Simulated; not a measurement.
# LaZn, r2SCAN: a self-consistent calculation at fixed positions

Program: an electronic-structure code (development build), plane waves with its own PAW datasets. The cell is a known structure type with other elements put in, at an estimated volume. It was generated, and needn't be a real material.

## Input

Lengths are in Å, energies in eV and positions fractional. Keys for the starting density, mixing and convergence are left out.

```yaml
crystal:
  lattice:
    - [3.521067, 0.0, 0.0]
    - [0.0, 3.521067, 0.0]
    - [0.0, 0.0, 3.521067]
  atoms:
    - { symbol: La, position: [0.5, 0.5, 0.5] }
    - { symbol: Zn, position: [0.0, 0.0, 0.0] }
kpoints:
  mp_grid: { grid: [5, 5, 5], shift: [0.5, 0.5, 0.5] }
magnetization:
  spin_polarized: false
scf:
  occupations: { method: cold, width: 0.016 }
  lower_state_search: "off"
hamiltonian:
  pseudopotentials: { kind: paw }
  xc: r2scan
basis:
  ecutwfc: 500
```

## Result

- Free energy: -9590.5973 eV per cell, -4795.2986 eV per atom (its zero depends on the PAW datasets)
- Energy extrapolated to zero smearing: -9590.5969 eV per cell
- Valence electrons: 23
- k-points at the start of the run: 10
- Spin: not polarised

Electrons near each atom are the smooth valence density's integral over a sphere (radii in Å: La 1.40, Zn 1.40). The spheres may overlap, only waves up to 11 Å⁻¹ are summed, and the values aren't ionic charges.

| Atom | Electrons |
|---|---|
| La 1 | 8.33 |
| Zn 2 | 11.37 |

Long-wave Fourier components of the smooth valence density, as its integral over the cell times exp(-iG·r), in electrons:

| h k l | d, Å | Re | Im |
|---|---|---|---|
| 0 0 1 | 3.521 | 4.12 | 0.00 |
| 0 1 0 | 3.521 | 4.12 | 0.00 |
| 1 0 0 | 3.521 | 4.12 | 0.00 |
| 0 1 1 | 2.490 | 10.2 | 0.00 |
| 0 1 -1 | 2.490 | 10.2 | 0.00 |
| 1 0 1 | 2.490 | 10.2 | 0.00 |
| 1 0 -1 | 2.490 | 10.2 | 0.00 |
| 1 1 0 | 2.490 | 10.2 | 0.00 |
| 1 -1 0 | 2.490 | 10.2 | 0.00 |
| 1 1 1 | 2.033 | 4.86 | 0.00 |
| 1 1 -1 | 2.033 | 4.86 | 0.00 |
| 1 -1 1 | 2.033 | 4.86 | 0.00 |
| 1 -1 -1 | 2.033 | 4.86 | 0.00 |
| 0 0 2 | 1.760 | 6.43 | 0.00 |

This state isn't known to be the ground state.
